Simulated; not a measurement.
# Al2Ag2Te4, a composed functional: a self-consistent calculation at fixed positions

Program: an electronic-structure code (development build), plane waves with its own PAW datasets. The cell matches entry 1509169 of the Crystallography Open Database, at 0.994 times its volume per atom.

## Input

Lengths are in Å, energies in eV and positions fractional. Keys for the starting density, mixing and convergence are left out.

```yaml
crystal:
  lattice:
    - [0.0, 6.282258, 0.0]
    - [6.282258, 0.0, 0.0]
    - [3.141129, 3.141129, -5.90209]
  atoms:
    - { symbol: Al, position: [0.5, 0.5, 0.0] }
    - { symbol: Al, position: [0.25, 0.75, 0.5] }
    - { symbol: Ag, position: [0.0, 0.0, 0.0] }
    - { symbol: Ag, position: [0.75, 0.25, 0.5] }
    - { symbol: Te, position: [0.375, 0.385, 0.75] }
    - { symbol: Te, position: [0.615, 0.125, 0.25] }
    - { symbol: Te, position: [0.875, 0.865, 0.75] }
    - { symbol: Te, position: [0.135, 0.625, 0.25] }
kpoints:
  mp_grid: { grid: [3, 3, 3], shift: [0.0, 0.0, 0.0] }
magnetization:
  spin_polarized: false
scf:
  occupations: { method: fermi_dirac }
  lower_state_search: "off"
hamiltonian:
  pseudopotentials: { kind: paw }
  xc: { exchange: rpw86, correlation: vwn5 }
basis:
  ecutwfc: 420
```

## Result

- Free energy: -44873.1847 eV per cell, -5609.1481 eV per atom (its zero depends on the PAW datasets)
- Energy extrapolated to zero smearing: -44873.1846 eV per cell
- Valence electrons: 108
- k-points at the start of the run: 6
- Spin: not polarised

Electrons near each atom are the smooth valence density's integral over a sphere (radii in Å: Al 1.40, Ag 1.40, Te 1.40). The spheres may overlap, only waves up to 11 Å⁻¹ are summed, and the values aren't ionic charges.

| Atom | Electrons |
|---|---|
| Al 1 | 2.11 |
| Al 2 | 2.11 |
| Ag 3 | 18.19 |
| Ag 4 | 18.19 |
| Te 5 | 14.31 |
| Te 6 | 14.31 |
| Te 7 | 14.31 |
| Te 8 | 14.31 |

Long-wave Fourier components of the smooth valence density, as its integral over the cell times exp(-iG·r), in electrons:

| h k l | d, Å | Re | Im |
|---|---|---|---|
| 0 1 0 | 5.546 | 13.7 | -13.7 |
| 0 1 1 | 5.546 | 13.7 | 13.7 |
| 1 0 0 | 5.546 | 13.7 | 13.7 |
| 1 0 1 | 5.546 | 13.7 | -13.7 |
| 1 1 0 | 3.549 | 29.9 | 43.0 |
| 1 1 2 | 3.549 | 29.9 | -43.0 |
| 1 -1 1 | 3.549 | 29.9 | 43.0 |
| 1 -1 -1 | 3.549 | 29.9 | -43.0 |
| 0 1 2 | 3.335 | 13.8 | -13.8 |
| 0 1 -1 | 3.335 | 13.8 | 13.8 |
| 1 0 2 | 3.335 | 13.8 | 13.8 |
| 1 0 -1 | 3.335 | 13.8 | -13.8 |
| 0 2 1 | 3.141 | -11.8 | 0.00 |
| 2 0 1 | 3.141 | -11.8 | 0.00 |

This state isn't known to be the ground state.
